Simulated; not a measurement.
# Se2Na2Cu2S, PBE: a self-consistent calculation at fixed positions

Program: an electronic-structure code (development build), plane waves with its own PAW datasets. The cell is a crystal's, with a point defect. It was generated, and needn't be a real material.

## Input

Lengths are in Å, energies in eV and positions fractional. Keys for the starting density, mixing and convergence are left out.

```yaml
crystal:
  lattice:
    - [4.421872, -0.000668, -0.003243]
    - [-0.000668, 4.440238, -0.062878]
    - [-0.005395, -0.104591, 7.432194]
  atoms:
    - { symbol: Se, position: [0.281427, 0.278889, 0.725477] }
    - { symbol: Se, position: [0.783883, 0.752027, 0.274906] }
    - { symbol: Na, position: [0.259326, 0.259166, 0.15906] }
    - { symbol: Na, position: [0.739535, 0.774484, 0.853958] }
    - { symbol: Cu, position: [0.758016, 0.225423, 0.497591] }
    - { symbol: Cu, position: [0.266198, 0.738454, 0.511525] }
    - { symbol: S, position: [0.61104, 0.261018, 0.922849] }
kpoints:
  mp_grid: { grid: [4, 4, 3], shift: [0.0, 0.0, 0.5] }
magnetization:
  spin_polarized: false
scf:
  occupations: { method: fermi_dirac }
  lower_state_search: "off"
hamiltonian:
  pseudopotentials: { kind: paw }
  xc: pbe
basis:
  ecutwfc: 420
```

## Result

- Free energy: -28064.1190 eV per cell, -4009.1599 eV per atom (its zero depends on the PAW datasets)
- Energy extrapolated to zero smearing: -28064.1127 eV per cell
- Valence electrons: 94
- k-points at the start of the run: 26
- Spin: not polarised

Electrons near each atom are the smooth valence density's integral over a sphere (radii in Å: Se 1.40, Na 1.40, Cu 1.40, S 1.32). The spheres may overlap, only waves up to 11 Å⁻¹ are summed, and the values aren't ionic charges.

| Atom | Electrons |
|---|---|
| Se 1 | 15.23 |
| Se 2 | 14.87 |
| Na 3 | 8.40 |
| Na 4 | 8.58 |
| Cu 5 | 18.16 |
| Cu 6 | 18.16 |
| S 7 | 5.68 |

Long-wave Fourier components of the smooth valence density, as its integral over the cell times exp(-iG·r), in electrons:

| h k l | d, Å | Re | Im |
|---|---|---|---|
| 0 0 1 | 7.430 | -26.4 | 3.02 |
| 0 1 0 | 4.439 | -0.42 | -3.80 |
| 1 0 0 | 4.422 | -4.84 | 2.86 |
| 0 1 -1 | 3.859 | -13.8 | -1.69 |
| 1 0 -1 | 3.802 | -14.7 | 8.92 |
| 1 0 1 | 3.797 | 10.2 | -3.88 |
| 0 1 1 | 3.764 | 12.0 | -4.33 |
| 0 0 2 | 3.715 | 5.28 | 1.64 |
| 1 -1 0 | 3.133 | 4.63 | 2.33 |
| 1 1 0 | 3.132 | -3.13 | 11.2 |
| 1 1 -1 | 2.908 | -29.4 | -2.12 |
| 1 -1 1 | 2.907 | 28.7 | -7.76 |
| 0 1 -2 | 2.889 | 16.7 | -2.59 |
| 1 -1 -1 | 2.868 | 33.2 | -4.16 |

This state isn't known to be the ground state.
